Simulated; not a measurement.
# Nd2Ni2Mg10, PBE: a self-consistent calculation at fixed positions

Program: an electronic-structure code (development build), plane waves with its own PAW datasets. The cell is strained, with displaced atoms. It was generated, and needn't be a real material.

## Input

Lengths are in Å, energies in eV and positions fractional. Keys for the starting density, mixing and convergence are left out.

```yaml
crystal:
  lattice:
    - [4.3977, -0.001838, 0.103665]
    - [2.200898, -5.05567, 0.080248]
    - [-0.318995, 0.078479, -13.894115]
  atoms:
    - { symbol: Nd, position: [0.627581, 0.791263, 0.747144] }
    - { symbol: Nd, position: [0.382168, 0.223033, 0.25094] }
    - { symbol: Ni, position: [0.337962, 0.351406, 0.74443] }
    - { symbol: Ni, position: [0.695198, 0.640316, 0.249303] }
    - { symbol: Mg, position: [0.891324, 0.229674, 0.857965] }
    - { symbol: Mg, position: [0.073572, 0.811682, 0.349431] }
    - { symbol: Mg, position: [0.085523, 0.827039, 0.138589] }
    - { symbol: Mg, position: [0.91123, 0.214612, 0.638611] }
    - { symbol: Mg, position: [0.174282, 0.602665, 0.922109] }
    - { symbol: Mg, position: [0.790701, 0.415227, 0.425182] }
    - { symbol: Mg, position: [0.778019, 0.403086, 0.082963] }
    - { symbol: Mg, position: [0.210373, 0.587629, 0.567174] }
    - { symbol: Mg, position: [0.486697, 0.022801, 0.993353] }
    - { symbol: Mg, position: [0.538619, 0.995623, 0.499] }
kpoints:
  mp_grid: { grid: [5, 4, 2], shift: [0.0, 0.0, 0.5] }
magnetization:
  spin_polarized: false
scf:
  occupations: { method: fermi_dirac }
  lower_state_search: "off"
hamiltonian:
  pseudopotentials: { kind: paw }
  xc: pbe
basis:
  ecutwfc: 420
```

## Result

- Free energy: -45577.7977 eV per cell, -3255.5570 eV per atom (its zero depends on the PAW datasets)
- Energy extrapolated to zero smearing: -45577.0843 eV per cell
- Valence electrons: 164
- k-points at the start of the run: 20
- Spin: not polarised

Electrons near each atom are the smooth valence density's integral over a sphere (radii in Å: Nd 1.40, Ni 1.38, Mg 1.40). The spheres may overlap, only waves up to 11 Å⁻¹ are summed, and the values aren't ionic charges.

| Atom | Electrons |
|---|---|
| Nd 1 | 11.53 |
| Nd 2 | 11.54 |
| Ni 3 | 17.50 |
| Ni 4 | 17.51 |
| Mg 5 | 8.99 |
| Mg 6 | 9.03 |
| Mg 7 | 8.97 |
| Mg 8 | 9.01 |
| Mg 9 | 8.94 |
| Mg 10 | 8.97 |
| Mg 11 | 8.97 |
| Mg 12 | 8.96 |
| Mg 13 | 8.89 |
| Mg 14 | 8.90 |

Long-wave Fourier components of the smooth valence density, as its integral over the cell times exp(-iG·r), in electrons:

| h k l | d, Å | Re | Im |
|---|---|---|---|
| 0 0 1 | 13.882 | -0.98 | -0.68 |
| 0 0 2 | 6.941 | -26.2 | -0.92 |
| 0 1 0 | 5.054 | -17.0 | -2.69 |
| 0 1 -1 | 4.767 | -20.8 | 0.21 |
| 0 1 1 | 4.732 | 23.5 | -1.55 |
| 0 0 3 | 4.627 | -0.34 | 1.93 |
| 0 1 -2 | 4.108 | 15.2 | 0.20 |
| 0 1 2 | 4.064 | 11.6 | -0.27 |
| 1 1 0 | 4.030 | -10.4 | 3.20 |
| 1 0 0 | 4.029 | -5.43 | 5.45 |
| 1 1 -1 | 3.921 | 16.6 | -0.20 |
| 1 0 -1 | 3.910 | -15.3 | 1.37 |
| 1 0 1 | 3.831 | 16.9 | -4.38 |
| 1 1 1 | 3.823 | -14.5 | -2.53 |

This state isn't known to be the ground state.
